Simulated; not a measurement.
# Y3Sb3Mg3, a composed functional: a self-consistent calculation at fixed positions

Program: an electronic-structure code (development build), plane waves with its own PAW datasets. The cell is a known structure type with other elements put in, then strained and with its atoms displaced. It was generated, and needn't be a real material.

## Input

Lengths are in Å, energies in eV and positions fractional. Keys for the starting density, mixing and convergence are left out.

```yaml
crystal:
  lattice:
    - [3.825004, 6.637586, -0.002341]
    - [-3.820925, 6.635231, 0.004697]
    - [-0.00428, 0.000827, 4.649088]
  atoms:
    - { symbol: "Y", position: [0.540417, 0.447203, 0.48239] }
    - { symbol: "Y", position: [0.411896, 0.005715, 0.510405] }
    - { symbol: "Y", position: [0.981567, 0.585379, 0.469529] }
    - { symbol: Sb, position: [0.359109, 0.331267, 0.016827] }
    - { symbol: Sb, position: [0.703125, 0.658524, 0.998847] }
    - { symbol: Sb, position: [0.005886, 0.978798, 0.489167] }
    - { symbol: Mg, position: [0.246293, 0.748802, 5.3e-05] }
    - { symbol: Mg, position: [0.776577, 0.970944, 0.996045] }
    - { symbol: Mg, position: [0.012178, 0.221738, 0.007947] }
kpoints:
  mp_grid: { grid: [3, 3, 4], shift: [0.0, 0.0, 0.5] }
magnetization:
  spin_polarized: false
scf:
  occupations: { method: fermi_dirac, width: 0.1394 }
  lower_state_search: "off"
hamiltonian:
  pseudopotentials: { kind: paw }
  xc:
    exchange: { pbe: { weight: 1.0, kappa: 0.571, mu: 0.2258 } }
    correlation: pbe
basis:
  ecutwfc: 420
```

## Result

- Free energy: -36762.3782 eV per cell, -4084.7087 eV per atom (its zero depends on the PAW datasets)
- Energy extrapolated to zero smearing: -36762.1435 eV per cell
- Valence electrons: 108
- k-points at the start of the run: 18
- Spin: not polarised

Electrons near each atom are the smooth valence density's integral over a sphere (radii in Å: Y 1.40, Sb 1.40, Mg 1.40). The spheres may overlap, only waves up to 11 Å⁻¹ are summed, and the values aren't ionic charges.

| Atom | Electrons |
|---|---|
| Y 1 | 8.85 |
| Y 2 | 8.81 |
| Y 3 | 8.90 |
| Sb 4 | 13.23 |
| Sb 5 | 13.26 |
| Sb 6 | 13.20 |
| Mg 7 | 8.98 |
| Mg 8 | 9.00 |
| Mg 9 | 8.90 |

Long-wave Fourier components of the smooth valence density, as its integral over the cell times exp(-iG·r), in electrons:

| h k l | d, Å | Re | Im |
|---|---|---|---|
| 1 1 0 | 6.636 | 2.43 | 3.74 |
| 1 0 0 | 6.627 | 4.23 | -0.35 |
| 0 1 0 | 6.623 | 2.55 | 4.50 |
| 0 0 1 | 4.649 | 14.0 | -4.03 |
| 2 1 0 | 3.830 | 13.5 | -12.3 |
| 1 2 0 | 3.828 | 13.8 | 1.71 |
| 1 -1 0 | 3.823 | 22.7 | -3.28 |
| 1 0 -1 | 3.808 | -4.91 | 4.05 |
| 0 1 1 | 3.808 | -8.11 | 1.05 |
| 1 1 1 | 3.808 | -6.22 | 0.71 |
| 1 1 -1 | 3.807 | -8.99 | 1.42 |
| 1 0 1 | 3.803 | -6.16 | 1.41 |
| 0 1 -1 | 3.802 | -6.23 | -3.24 |
| 2 2 0 | 3.318 | 6.04 | 5.09 |

This state isn't known to be the ground state.
